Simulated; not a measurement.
# PdPt3Al2, PBE: a self-consistent calculation at fixed positions

Program: an electronic-structure code (development build), plane waves with its own PAW datasets. The cell is a known structure type with other elements put in, then strained and with its atoms displaced. It was generated, and needn't be a real material.

## Input

Lengths are in Å, energies in eV and positions fractional. Keys for the starting density, mixing and convergence are left out.

```yaml
crystal:
  lattice:
    - [5.349004, 0.001629, 0.007982]
    - [-2.673091, 4.530548, -0.052813]
    - [0.005489, -0.038764, 3.630455]
  atoms:
    - { symbol: Pd, position: [0.021511, 0.01581, 0.011667] }
    - { symbol: Pt, position: [0.514938, 0.024545, 0.541213] }
    - { symbol: Pt, position: [0.501708, 0.520161, 0.467792] }
    - { symbol: Pt, position: [0.002877, 0.529155, 0.502542] }
    - { symbol: Al, position: [0.707546, 0.402068, 0.980351] }
    - { symbol: Al, position: [0.337145, 0.697348, 0.04873] }
kpoints:
  mp_grid: { grid: [4, 4, 5], shift: [0.0, 0.5, 0.5] }
magnetization:
  spin_polarized: false
scf:
  occupations: { method: fermi_dirac }
  lower_state_search: "off"
hamiltonian:
  pseudopotentials: { kind: paw }
  xc: pbe
basis:
  ecutwfc: 420
```

## Result

- Free energy: -45617.5632 eV per cell, -7602.9272 eV per atom (its zero depends on the PAW datasets)
- Energy extrapolated to zero smearing: -45617.5234 eV per cell
- Valence electrons: 78
- k-points at the start of the run: 40
- Spin: not polarised

Electrons near each atom are the smooth valence density's integral over a sphere (radii in Å: Pd 1.40, Pt 1.40, Al 1.40). The spheres may overlap, only waves up to 11 Å⁻¹ are summed, and the values aren't ionic charges.

| Atom | Electrons |
|---|---|
| Pd 1 | 17.02 |
| Pt 2 | 17.48 |
| Pt 3 | 17.51 |
| Pt 4 | 17.59 |
| Al 5 | 3.45 |
| Al 6 | 3.44 |

Long-wave Fourier components of the smooth valence density, as its integral over the cell times exp(-iG·r), in electrons:

| h k l | d, Å | Re | Im |
|---|---|---|---|
| 1 0 0 | 4.608 | -0.76 | -0.58 |
| 1 -1 0 | 4.605 | -0.86 | -2.36 |
| 0 1 0 | 4.531 | -1.05 | 1.30 |
| 0 0 1 | 3.630 | -22.2 | -0.28 |
| 1 -1 1 | 2.870 | 21.5 | -5.09 |
| 1 0 -1 | 2.863 | 21.1 | -1.18 |
| 0 1 -1 | 2.863 | 20.2 | -6.40 |
| 1 0 1 | 2.840 | 19.9 | -3.42 |
| 1 -1 -1 | 2.832 | 20.1 | 6.26 |
| 0 1 1 | 2.804 | 21.4 | 1.16 |
| 2 -1 0 | 2.675 | 1.42 | -4.55 |
| 1 1 0 | 2.631 | 1.43 | 0.23 |
| 1 -2 0 | 2.629 | 1.26 | -0.16 |
| 2 0 0 | 2.304 | 32.4 | -4.29 |

This state isn't known to be the ground state.
